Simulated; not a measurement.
# Ag4S6Sb2, r2SCAN with spin-orbit coupling: a self-consistent calculation at fixed positions

Program: an electronic-structure code (development build), plane waves with its own PAW datasets. The cell is a known structure type with other elements put in, at an estimated volume. It was generated, and needn't be a real material.

## Input

Lengths are in Å, energies in eV and positions fractional. Keys for the starting density, mixing and convergence are left out.

```yaml
crystal:
  lattice:
    - [3.319395, 5.660539, 0.0]
    - [3.319395, -5.660539, 0.0]
    - [3.11523, 0.0, -6.854767]
  atoms:
    - { symbol: Ag, position: [0.4844, 0.9346, 0.8692] }
    - { symbol: Ag, position: [0.9346, 0.4844, 0.3692] }
    - { symbol: S, position: [0.8171, 0.0569, 0.5557] }
    - { symbol: S, position: [0.0569, 0.8171, 0.0557] }
    - { symbol: Ag, position: [0.1506, 0.276, 0.906] }
    - { symbol: Ag, position: [0.276, 0.1506, 0.406] }
    - { symbol: Sb, position: [0.6013, 0.7987, 0.4] }
    - { symbol: Sb, position: [0.7987, 0.6013, 0.9] }
    - { symbol: S, position: [0.7449, 0.2205, 0.0309] }
    - { symbol: S, position: [0.2205, 0.7449, 0.5309] }
    - { symbol: S, position: [0.5036, 0.4138, 0.5972] }
    - { symbol: S, position: [0.4138, 0.5036, 0.0972] }
kpoints:
  mp_grid: { grid: [4, 4, 3], shift: [0.0, 0.0, 0.0] }
magnetization:
  noncollinear: true
  spin_orbit: true
scf:
  occupations: { method: fermi_dirac }
hamiltonian:
  pseudopotentials: { kind: paw_fr }
  xc: r2scan
basis:
  ecutwfc: 500
```

## Result

- Free energy: -48795.9084 eV per cell, -4066.3257 eV per atom (its zero depends on the PAW datasets)
- Energy extrapolated to zero smearing: -48795.8028 eV per cell
- Valence electrons: 142
- k-points at the start of the run: 17
- Spin: spinor wavefunctions, with every site's spin moment under 0.01 μB

Electrons near each atom are the smooth valence density's integral over a sphere (radii in Å: Ag 1.40, S 1.32, Sb 1.40). The spheres may overlap, only waves up to 11 Å⁻¹ are summed, and the values aren't ionic charges.

| Atom | Electrons |
|---|---|
| Ag 1 | 18.02 |
| Ag 2 | 18.02 |
| S 3 | 5.45 |
| S 4 | 5.45 |
| Ag 5 | 18.05 |
| Ag 6 | 18.05 |
| Sb 7 | 13.28 |
| Sb 8 | 13.28 |
| S 9 | 5.45 |
| S 10 | 5.45 |
| S 11 | 5.41 |
| S 12 | 5.41 |

Long-wave Fourier components of the smooth valence density, as its integral over the cell times exp(-iG·r), in electrons:

| h k l | d, Å | Re | Im |
|---|---|---|---|
| 1 -1 0 | 5.660 | -0.95 | 0.00 |
| 0 1 0 | 5.332 | -2.14 | -5.36 |
| 1 0 0 | 5.332 | -2.14 | -5.36 |
| 0 1 1 | 5.235 | -1.67 | 7.39 |
| 1 0 1 | 5.235 | 1.67 | -7.39 |
| 1 -1 1 | 4.365 | -6.76 | 4.71 |
| 1 -1 -1 | 4.365 | 6.76 | 4.71 |
| 0 1 -1 | 3.617 | -0.25 | -9.38 |
| 1 0 -1 | 3.617 | 0.25 | 9.38 |
| 0 1 2 | 3.528 | 6.78 | -1.95 |
| 1 0 2 | 3.528 | 6.78 | -1.95 |
| 0 0 2 | 3.427 | 27.5 | 58.8 |
| 1 -2 0 | 3.201 | -1.52 | 28.9 |
| 2 -1 0 | 3.201 | -1.52 | -28.9 |

This state isn't known to be the ground state.
